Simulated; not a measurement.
# Te4Th4O4, r2SCAN: a self-consistent calculation at fixed positions

Program: an electronic-structure code (development build), plane waves with its own PAW datasets. The cell is strained, with displaced atoms. It was generated, and needn't be a real material.

## Input

Lengths are in Å, energies in eV and positions fractional. Keys for the starting density, mixing and convergence are left out.

```yaml
crystal:
  lattice:
    - [8.433255, -0.03253, -0.013697]
    - [-0.016265, 4.222443, 0.01046]
    - [4.204089, 0.002886, 7.690204]
  atoms:
    - { symbol: Te, position: [0.312884, 0.246325, 0.627381] }
    - { symbol: Te, position: [0.806195, 0.209105, 0.632526] }
    - { symbol: Te, position: [0.186296, 0.75885, 0.373346] }
    - { symbol: Te, position: [0.687448, 0.731423, 0.361069] }
    - { symbol: Th, position: [0.045186, 0.267537, 0.160681] }
    - { symbol: Th, position: [0.537446, 0.236554, 0.164617] }
    - { symbol: Th, position: [0.460211, 0.746463, 0.828144] }
    - { symbol: Th, position: [0.972384, 0.750663, 0.808934] }
    - { symbol: O, position: [0.375989, 0.225277, 0.991481] }
    - { symbol: O, position: [0.894803, 0.261108, 0.993136] }
    - { symbol: O, position: [0.141145, 0.767127, 0.979211] }
    - { symbol: O, position: [0.616199, 0.754001, 0.000212] }
kpoints:
  mp_grid: { grid: [3, 4, 3], shift: [0.0, 0.5, 0.0] }
magnetization:
  spin_polarized: false
scf:
  occupations: { method: fermi_dirac, width: 0.0255 }
  lower_state_search: "off"
hamiltonian:
  pseudopotentials: { kind: paw }
  xc: r2scan
basis:
  ecutwfc: 500
```

## Result

- Free energy: -83255.4392 eV per cell, -6937.9533 eV per atom (its zero depends on the PAW datasets)
- Energy extrapolated to zero smearing: -83255.4392 eV per cell
- Valence electrons: 136
- k-points at the start of the run: 18
- Spin: not polarised

Electrons near each atom are the smooth valence density's integral over a sphere (radii in Å: Te 1.40, Th 1.40, O 0.95). The spheres may overlap, only waves up to 11 Å⁻¹ are summed, and the values aren't ionic charges.

| Atom | Electrons |
|---|---|
| Te 1 | 14.25 |
| Te 2 | 14.26 |
| Te 3 | 14.24 |
| Te 4 | 14.23 |
| Th 5 | 8.42 |
| Th 6 | 8.40 |
| Th 7 | 8.47 |
| Th 8 | 8.39 |
| O 9 | 5.73 |
| O 10 | 5.69 |
| O 11 | 5.72 |
| O 12 | 5.71 |

Long-wave Fourier components of the smooth valence density, as its integral over the cell times exp(-iG·r), in electrons:

| h k l | d, Å | Re | Im |
|---|---|---|---|
| 0 0 1 | 7.697 | 1.69 | 2.02 |
| 1 0 0 | 7.406 | -0.65 | -2.04 |
| 1 0 1 | 7.386 | 0.21 | 0.21 |
| 1 0 -1 | 4.390 | -1.67 | -1.76 |
| 1 0 2 | 4.377 | 1.01 | -2.82 |
| 0 1 0 | 4.222 | 3.49 | 0.41 |
| 2 0 1 | 4.216 | 0.34 | -0.09 |
| 0 0 2 | 3.849 | 3.74 | 0.62 |
| 0 1 1 | 3.710 | 12.6 | 2.00 |
| 2 0 0 | 3.703 | -11.9 | -1.68 |
| 0 1 -1 | 3.694 | -14.0 | -3.95 |
| 2 0 2 | 3.693 | 15.8 | 0.02 |
| 1 -1 0 | 3.683 | 0.01 | 0.07 |
| 1 -1 1 | 3.672 | -3.84 | 0.57 |

This state isn't known to be the ground state.
